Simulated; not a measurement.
# Ge8Mo4, a composed functional: a self-consistent calculation at fixed positions

Program: an electronic-structure code (development build), plane waves with its own PAW datasets. The cell is strained, with displaced atoms. It was generated, and needn't be a real material.

## Input

Lengths are in Å, energies in eV and positions fractional. Keys for the starting density, mixing and convergence are left out.

```yaml
crystal:
  lattice:
    - [6.234685, -0.015682, -0.0184]
    - [-0.008532, 3.407858, -0.007427]
    - [-0.024895, -0.018469, 8.381845]
  atoms:
    - { symbol: Ge, position: [0.852566, 0.24374, 0.05954] }
    - { symbol: Ge, position: [0.633209, 0.769757, 0.558007] }
    - { symbol: Ge, position: [0.400551, 0.277665, 0.453346] }
    - { symbol: Ge, position: [0.176084, 0.743839, 0.94876] }
    - { symbol: Mo, position: [0.243165, 0.273519, 0.175595] }
    - { symbol: Mo, position: [0.246166, 0.821529, 0.676897] }
    - { symbol: Mo, position: [0.755596, 0.262954, 0.327017] }
    - { symbol: Mo, position: [0.743446, 0.705496, 0.823293] }
    - { symbol: Ge, position: [0.924219, 0.188625, 0.645558] }
    - { symbol: Ge, position: [0.550632, 0.711567, 0.138457] }
    - { symbol: Ge, position: [0.416008, 0.23968, 0.881522] }
    - { symbol: Ge, position: [0.058983, 0.765225, 0.350978] }
kpoints:
  mp_grid: { grid: [3, 5, 2], shift: [0.0, 0.0, 0.0] }
magnetization:
  spin_polarized: false
scf:
  occupations: { method: fermi_dirac }
  lower_state_search: "off"
hamiltonian:
  pseudopotentials: { kind: paw }
  xc: { exchange: r2scan, correlation: pbesol }
basis:
  ecutwfc: 500
```

## Result

- Free energy: -54362.8837 eV per cell, -4530.2403 eV per atom (its zero depends on the PAW datasets)
- Energy extrapolated to zero smearing: -54362.8626 eV per cell
- Valence electrons: 168
- k-points at the start of the run: 16
- Spin: not polarised

Electrons near each atom are the smooth valence density's integral over a sphere (radii in Å: Ge 1.40, Mo 1.40). The spheres may overlap, only waves up to 11 Å⁻¹ are summed, and the values aren't ionic charges.

| Atom | Electrons |
|---|---|
| Ge 1 | 13.43 |
| Ge 2 | 13.67 |
| Ge 3 | 13.49 |
| Ge 4 | 13.63 |
| Mo 5 | 13.15 |
| Mo 6 | 12.96 |
| Mo 7 | 13.10 |
| Mo 8 | 12.93 |
| Ge 9 | 13.45 |
| Ge 10 | 13.38 |
| Ge 11 | 13.55 |
| Ge 12 | 13.29 |

Long-wave Fourier components of the smooth valence density, as its integral over the cell times exp(-iG·r), in electrons:

| h k l | d, Å | Re | Im |
|---|---|---|---|
| 0 0 1 | 8.382 | 1.98 | -0.87 |
| 1 0 0 | 6.234 | -4.57 | -0.39 |
| 1 0 -1 | 5.017 | -0.51 | -5.14 |
| 1 0 1 | 4.988 | 0.95 | -6.74 |
| 0 0 2 | 4.191 | 3.81 | -1.99 |
| 1 0 -2 | 3.488 | -16.5 | -0.59 |
| 1 0 2 | 3.469 | -0.59 | -2.38 |
| 0 1 0 | 3.408 | 1.96 | -0.68 |
| 0 1 -1 | 3.162 | 5.55 | -8.67 |
| 0 1 1 | 3.152 | -18.1 | 7.41 |
| 2 0 0 | 3.117 | -13.0 | 4.05 |
| 1 -1 0 | 2.997 | 3.49 | -1.75 |
| 1 1 0 | 2.984 | 9.54 | -2.72 |
| 2 0 -1 | 2.927 | -0.14 | 8.50 |

This state isn't known to be the ground state.
